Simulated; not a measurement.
# B3BrO6, a composed functional: a self-consistent calculation at fixed positions

Program: an electronic-structure code (development build), plane waves with its own PAW datasets. The cell is a crystal's, with a point defect. It was generated, and needn't be a real material.

## Input

Lengths are in Å, energies in eV and positions fractional. Keys for the starting density, mixing and convergence are left out.

```yaml
crystal:
  lattice:
    - [2.376709, 4.315182, 0.036235]
    - [-2.408085, 4.333297, 0.14008]
    - [-2.510592, 1.561204, 5.149137]
  atoms:
    - { symbol: B, position: [0.029129, 0.979095, 0.008003] }
    - { symbol: Br, position: [0.514941, 0.992272, 0.492823] }
    - { symbol: B, position: [0.771301, 0.469791, 0.302776] }
    - { symbol: B, position: [0.249381, 0.539122, 0.699504] }
    - { symbol: O, position: [0.071279, 0.288279, 0.305598] }
    - { symbol: O, position: [0.639259, 0.793225, 0.28791] }
    - { symbol: O, position: [0.58616, 0.339612, 0.284045] }
    - { symbol: O, position: [0.909474, 0.72316, 0.689166] }
    - { symbol: O, position: [0.378722, 0.201328, 0.702943] }
    - { symbol: O, position: [0.431523, 0.641131, 0.71226] }
kpoints:
  mp_grid: { grid: [3, 3, 2], shift: [0, 0, 0] }
magnetization:
  spin_polarized: false
scf:
  occupations: { method: fermi_dirac }
hamiltonian:
  pseudopotentials: { kind: paw }
  xc:
    exchange: pbe
    correlation: pbe
    exx: { coeff: 0.169, omega: 0.178 }
basis:
  ecutwfc: 420
```

## Result

The hybrid ran on the mesh above. Its free energy and density were then corrected to a 5×5×4 mesh, by adding the change that a PBE run showed between the two meshes.

- Free energy: -6641.5601 eV per cell, -664.1560 eV per atom (its zero depends on the PAW datasets)
- Valence electrons: 52
- k-points at the start of the run: 10
- Spin: not polarised

Electrons near each atom are the smooth valence density's integral over a sphere (radii in Å: B 1.15, Br 1.40, O 0.95). The spheres may overlap, only waves up to 11 Å⁻¹ are summed, and the values aren't ionic charges.

| Atom | Electrons |
|---|---|
| B 1 | 1.68 |
| Br 2 | 8.30 |
| B 3 | 5.98 |
| B 4 | 5.48 |
| O 5 | 6.08 |
| O 6 | 6.01 |
| O 7 | 5.93 |
| O 8 | 6.02 |
| O 9 | 5.89 |
| O 10 | 6.04 |

Long-wave Fourier components of the smooth valence density, as its integral over the cell times exp(-iG·r), in electrons:

| h k l | d, Å | Re | Im |
|---|---|---|---|
| 0 0 1 | 5.061 | -13.1 | -0.47 |
| 1 1 0 | 4.111 | -8.47 | 0.23 |
| 0 1 1 | 4.105 | -8.53 | -0.10 |
| 1 0 0 | 4.006 | -9.02 | 1.46 |
| 1 1 1 | 3.825 | -2.60 | 0.08 |
| 1 0 -1 | 3.685 | -4.69 | 0.37 |
| 0 1 0 | 3.583 | -3.33 | 0.10 |
| 0 1 2 | 2.900 | 13.5 | 0.42 |
| 1 1 -1 | 2.794 | 13.2 | -0.66 |
| 1 0 1 | 2.783 | 11.3 | -1.41 |
| 1 1 2 | 2.535 | 7.86 | 0.09 |
| 0 0 2 | 2.530 | -19.0 | -0.63 |
| 1 0 -2 | 2.477 | 7.70 | -1.53 |
| 1 2 1 | 2.474 | -3.91 | -0.70 |

This state isn't known to be the ground state.
